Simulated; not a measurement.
# O8Li2Sr4P2, a composed functional: a self-consistent calculation at fixed positions

Program: an electronic-structure code (development build), plane waves with its own PAW datasets. The cell is a known structure type with other elements put in, then strained and with its atoms displaced. It was generated, and needn't be a real material.

## Input

Lengths are in Å, energies in eV and positions fractional. Keys for the starting density, mixing and convergence are left out.

```yaml
crystal:
  lattice:
    - [4.079446, 3.733053, -0.007877]
    - [4.097454, -3.752484, -0.015343]
    - [0.050476, -0.007326, -7.364368]
  atoms:
    - { symbol: O, position: [0.084792, 0.095249, 0.848128] }
    - { symbol: O, position: [0.896367, 0.913037, 0.172321] }
    - { symbol: O, position: [0.291992, 0.274226, 0.536141] }
    - { symbol: O, position: [0.717382, 0.712165, 0.483565] }
    - { symbol: O, position: [0.21187, 0.558035, 0.837767] }
    - { symbol: O, position: [0.442972, 0.794946, 0.165648] }
    - { symbol: O, position: [0.790037, 0.42529, 0.170464] }
    - { symbol: O, position: [0.554869, 0.205806, 0.833708] }
    - { symbol: Li, position: [0.189132, 0.834014, 0.998767] }
    - { symbol: Li, position: [0.836663, 0.194795, 0.005109] }
    - { symbol: Sr, position: [0.209534, 0.77284, 0.489695] }
    - { symbol: Sr, position: [0.766881, 0.217433, 0.477319] }
    - { symbol: P, position: [0.728146, 0.688568, 0.244511] }
    - { symbol: P, position: [0.279072, 0.281312, 0.744184] }
    - { symbol: Sr, position: [0.306273, 0.301618, 0.178078] }
    - { symbol: Sr, position: [0.687915, 0.711122, 0.822854] }
kpoints:
  mp_grid: { grid: [3, 3, 3], shift: [0.5, 0.0, 0.0] }
magnetization:
  spin_polarized: false
scf:
  occupations: { method: fermi_dirac }
  lower_state_search: "off"
hamiltonian:
  pseudopotentials: { kind: paw }
  xc: { exchange: r2scan, correlation: pbe }
basis:
  ecutwfc: 500
```

## Result

- Free energy: -20706.6492 eV per cell, -1294.1656 eV per atom (its zero depends on the PAW datasets)
- Energy extrapolated to zero smearing: -20706.5275 eV per cell
- Valence electrons: 104
- k-points at the start of the run: 14
- Spin: not polarised

Electrons near each atom are the smooth valence density's integral over a sphere (radii in Å: O 0.95, Li 1.40, Sr 1.40, P 1.39). The spheres may overlap, only waves up to 11 Å⁻¹ are summed, and the values aren't ionic charges.

| Atom | Electrons |
|---|---|
| O 1 | 5.78 |
| O 2 | 5.78 |
| O 3 | 5.91 |
| O 4 | 5.73 |
| O 5 | 5.78 |
| O 6 | 5.77 |
| O 7 | 5.92 |
| O 8 | 5.79 |
| Li 9 | 3.89 |
| Li 10 | 4.19 |
| Sr 11 | 8.15 |
| Sr 12 | 8.15 |
| P 13 | 7.34 |
| P 14 | 7.77 |
| Sr 15 | 8.10 |
| Sr 16 | 8.05 |

Long-wave Fourier components of the smooth valence density, as its integral over the cell times exp(-iG·r), in electrons:

| h k l | d, Å | Re | Im |
|---|---|---|---|
| 0 0 1 | 7.364 | 2.11 | -1.74 |
| 0 1 0 | 5.534 | -1.49 | -0.92 |
| 1 0 0 | 5.508 | -2.69 | 0.47 |
| 0 1 1 | 4.441 | 6.68 | -0.41 |
| 1 0 1 | 4.422 | 8.49 | -1.55 |
| 0 1 -1 | 4.407 | -3.83 | -1.02 |
| 1 0 -1 | 4.400 | -6.77 | 0.20 |
| 1 1 0 | 4.088 | -0.51 | 0.58 |
| 1 -1 0 | 3.743 | 10.2 | 0.09 |
| 0 0 2 | 3.682 | -1.09 | 1.70 |
| 1 1 1 | 3.589 | -4.03 | -4.23 |
| 1 1 -1 | 3.560 | 6.66 | 0.43 |
| 1 -1 -1 | 3.339 | 2.44 | 0.30 |
| 1 -1 1 | 3.334 | 0.85 | 3.93 |

This state isn't known to be the ground state.
